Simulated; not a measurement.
# K12F11N, PBE: a self-consistent calculation at fixed positions

Program: an electronic-structure code (development build), plane waves with its own PAW datasets. The cell is a crystal's, with a point defect. It was generated, and needn't be a real material.

## Input

Lengths are in Å, energies in eV and positions fractional. Keys for the starting density, mixing and convergence are left out.

```yaml
crystal:
  lattice:
    - [0.0, 5.34757209, 5.34757209]
    - [5.34757209, 0.0, 5.34757209]
    - [8.02135813, 8.02135813, 0.0]
  atoms:
    - { symbol: K, position: [0.0, 0.0, 0.0] }
    - { symbol: K, position: [0.0, 0.0, 0.333333333] }
    - { symbol: K, position: [0.0, 0.0, 0.666666667] }
    - { symbol: K, position: [0.0, 0.5, 0.0] }
    - { symbol: K, position: [0.0, 0.5, 0.333333333] }
    - { symbol: K, position: [0.0, 0.5, 0.666666667] }
    - { symbol: K, position: [0.5, 0.0, 0.0] }
    - { symbol: K, position: [0.5, 0.0, 0.333333333] }
    - { symbol: K, position: [0.5, 0.0, 0.666666667] }
    - { symbol: K, position: [0.5, 0.5, 0.0] }
    - { symbol: K, position: [0.5, 0.5, 0.333333333] }
    - { symbol: K, position: [0.5, 0.5, 0.666666667] }
    - { symbol: F, position: [0.25, 0.25, 0.166666667] }
    - { symbol: F, position: [0.25, 0.25, 0.5] }
    - { symbol: F, position: [0.25, 0.25, 0.833333333] }
    - { symbol: F, position: [0.25, 0.75, 0.166666667] }
    - { symbol: F, position: [0.25, 0.75, 0.5] }
    - { symbol: F, position: [0.25, 0.75, 0.833333333] }
    - { symbol: F, position: [0.75, 0.25, 0.166666667] }
    - { symbol: F, position: [0.75, 0.25, 0.5] }
    - { symbol: F, position: [0.75, 0.25, 0.833333333] }
    - { symbol: F, position: [0.75, 0.75, 0.166666667] }
    - { symbol: F, position: [0.75, 0.75, 0.5] }
    - { symbol: "N", position: [0.75, 0.75, 0.833333333], spin: 2.0 }
kpoints:
  mp_grid: { grid: [3, 3, 2], shift: [0.5, 0.5, 0.0] }
magnetization:
  spin_polarized: true
scf:
  occupations: { method: fermi_dirac }
hamiltonian:
  pseudopotentials: { kind: paw }
  xc: pbe
basis:
  ecutwfc: 420
```

## Result

- Free energy: -27755.3396 eV per cell, -1156.4725 eV per atom (its zero depends on the PAW datasets)
- Energy extrapolated to zero smearing: -27755.3247 eV per cell
- Valence electrons: 190
- k-points at the start of the run: 8
- Spin: collinear
- Total spin moment of the cell: about 2.0 μB

Electrons near each atom are the smooth valence density's integral over a sphere (radii in Å: K 1.40, F 0.96, N 1.02). The spheres may overlap, only waves up to 11 Å⁻¹ are summed, and the values aren't ionic charges. The spin moments are the program's own, from other spheres that don't overlap.

| Atom | Electrons | Spin moment, μB |
|---|---|---|
| K 1 | 7.87 | 0.00 |
| K 2 | 7.87 | 0.00 |
| K 3 | 7.88 | 0.02 |
| K 4 | 7.89 | 0.01 |
| K 5 | 7.87 | 0.00 |
| K 6 | 7.89 | 0.01 |
| K 7 | 7.89 | 0.01 |
| K 8 | 7.87 | 0.00 |
| K 9 | 7.89 | 0.01 |
| K 10 | 7.88 | 0.02 |
| K 11 | 7.87 | 0.00 |
| K 12 | 7.87 | 0.00 |
| F 13 | 6.69 | 0.00 |
| F 14 | 6.69 | 0.00 |
| F 15 | 6.69 | 0.00 |
| F 16 | 6.69 | 0.00 |
| F 17 | 6.69 | 0.00 |
| F 18 | 6.69 | 0.00 |
| F 19 | 6.69 | 0.00 |
| F 20 | 6.69 | 0.00 |
| F 21 | 6.69 | 0.00 |
| F 22 | 6.69 | 0.00 |
| F 23 | 6.69 | 0.00 |
| N 24 | 4.39 | 1.65 |

Long-wave Fourier components of the smooth valence density, as its integral over the cell times exp(-iG·r), in electrons:

| h k l | d, Å | Re | Im |
|---|---|---|---|
| 0 0 1 | 9.262 | -1.02 | -1.77 |
| 1 1 1 | 6.549 | 1.03 | 1.79 |
| 0 1 0 | 6.175 | 0.00 | -2.15 |
| 1 0 0 | 6.175 | 0.00 | -2.15 |
| 0 1 1 | 6.175 | 1.87 | -1.08 |
| 1 0 1 | 6.175 | 1.87 | -1.08 |
| 1 1 0 | 5.348 | 2.08 | 0.00 |
| 1 1 2 | 5.348 | -1.05 | 1.81 |
| 0 0 2 | 4.631 | 1.05 | -1.82 |
| 0 1 -1 | 4.493 | -1.88 | -1.09 |
| 1 0 -1 | 4.493 | -1.88 | -1.09 |
| 0 1 2 | 4.493 | 1.89 | 1.09 |
| 1 0 2 | 4.493 | 1.89 | 1.09 |
| 1 -1 0 | 3.781 | -2.41 | 0.00 |

This state isn't known to be the ground state.
